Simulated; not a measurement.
# Tl2Ti2P2S10, a composed functional: a self-consistent calculation at fixed positions

Program: an electronic-structure code (development build), plane waves with its own PAW datasets. The cell matches entry 4000515 of the Crystallography Open Database, at 0.987 times its volume per atom.

## Input

Lengths are in Å, energies in eV and positions fractional. Keys for the starting density, mixing and convergence are left out.

```yaml
crystal:
  lattice:
    - [6.200643, 0.0, 0.0]
    - [-0.235571, 7.005114, 0.0]
    - [-1.191314, -2.550866, 8.519274]
  atoms:
    - { symbol: Tl, position: [0.27458, 0.31594, 0.5471] }
    - { symbol: Tl, position: [0.72542, 0.68406, 0.4529] }
    - { symbol: Ti, position: [0.5022, 0.2762, 0.0009] }
    - { symbol: Ti, position: [0.4978, 0.7238, 0.9991] }
    - { symbol: P, position: [0.723, 0.1032, 0.2715] }
    - { symbol: P, position: [0.277, 0.8968, 0.7285] }
    - { symbol: S, position: [0.3971, 0.0609, 0.1752] }
    - { symbol: S, position: [0.6029, 0.9391, 0.8248] }
    - { symbol: S, position: [0.333, 0.5428, 0.1337] }
    - { symbol: S, position: [0.667, 0.4572, 0.8663] }
    - { symbol: S, position: [0.8451, 0.3081, 0.1759] }
    - { symbol: S, position: [0.1549, 0.6919, 0.8241] }
    - { symbol: S, position: [0.1579, 0.1655, 0.8291] }
    - { symbol: S, position: [0.8421, 0.8345, 0.1709] }
    - { symbol: S, position: [0.7732, 0.185, 0.5029] }
    - { symbol: S, position: [0.2268, 0.815, 0.4971] }
kpoints:
  mp_grid: { grid: [3, 3, 2], shift: [0.0, 0.0, 0.0] }
magnetization:
  spin_polarized: false
scf:
  occupations: { method: fermi_dirac, width: 0.0709 }
  lower_state_search: "off"
hamiltonian:
  pseudopotentials: { kind: paw }
  xc: { exchange: { slater: 0.12, rpw86: 0.88 }, correlation: lyp }
basis:
  ecutwfc: 420
```

## Result

- Free energy: -38565.0340 eV per cell, -2410.3146 eV per atom (its zero depends on the PAW datasets)
- Energy extrapolated to zero smearing: -38565.0339 eV per cell
- Valence electrons: 120
- k-points at the start of the run: 10
- Spin: not polarised

Electrons near each atom are the smooth valence density's integral over a sphere (radii in Å: Tl 1.40, Ti 1.40, P 1.39, S 1.32). The spheres may overlap, only waves up to 11 Å⁻¹ are summed, and the values aren't ionic charges.

| Atom | Electrons |
|---|---|
| Tl 1 | 11.13 |
| Tl 2 | 11.13 |
| Ti 3 | 11.15 |
| Ti 4 | 11.15 |
| P 5 | 5.73 |
| P 6 | 5.73 |
| S 7 | 5.50 |
| S 8 | 5.50 |
| S 9 | 5.40 |
| S 10 | 5.40 |
| S 11 | 5.49 |
| S 12 | 5.49 |
| S 13 | 5.48 |
| S 14 | 5.48 |
| S 15 | 5.48 |
| S 16 | 5.48 |

Long-wave Fourier components of the smooth valence density, as its integral over the cell times exp(-iG·r), in electrons:

| h k l | d, Å | Re | Im |
|---|---|---|---|
| 0 0 1 | 8.519 | 9.69 | 0.00 |
| 0 1 0 | 6.711 | -0.97 | 0.00 |
| 0 1 -1 | 6.208 | -0.47 | 0.00 |
| 1 0 0 | 6.129 | -25.6 | 0.00 |
| 1 0 -1 | 5.366 | -34.9 | 0.00 |
| 1 -1 0 | 4.703 | 7.68 | 0.00 |
| 0 1 1 | 4.662 | -1.35 | 0.00 |
| 1 0 1 | 4.659 | -4.59 | 0.00 |
| 1 1 -1 | 4.449 | 5.60 | 0.00 |
| 1 1 0 | 4.367 | -2.71 | 0.00 |
| 1 -1 1 | 4.278 | -3.60 | 0.00 |
| 0 0 2 | 4.260 | 21.2 | 0.00 |
| 0 1 -2 | 4.179 | -4.76 | 0.00 |
| 1 -1 -1 | 3.973 | -9.71 | 0.00 |

This state isn't known to be the ground state.
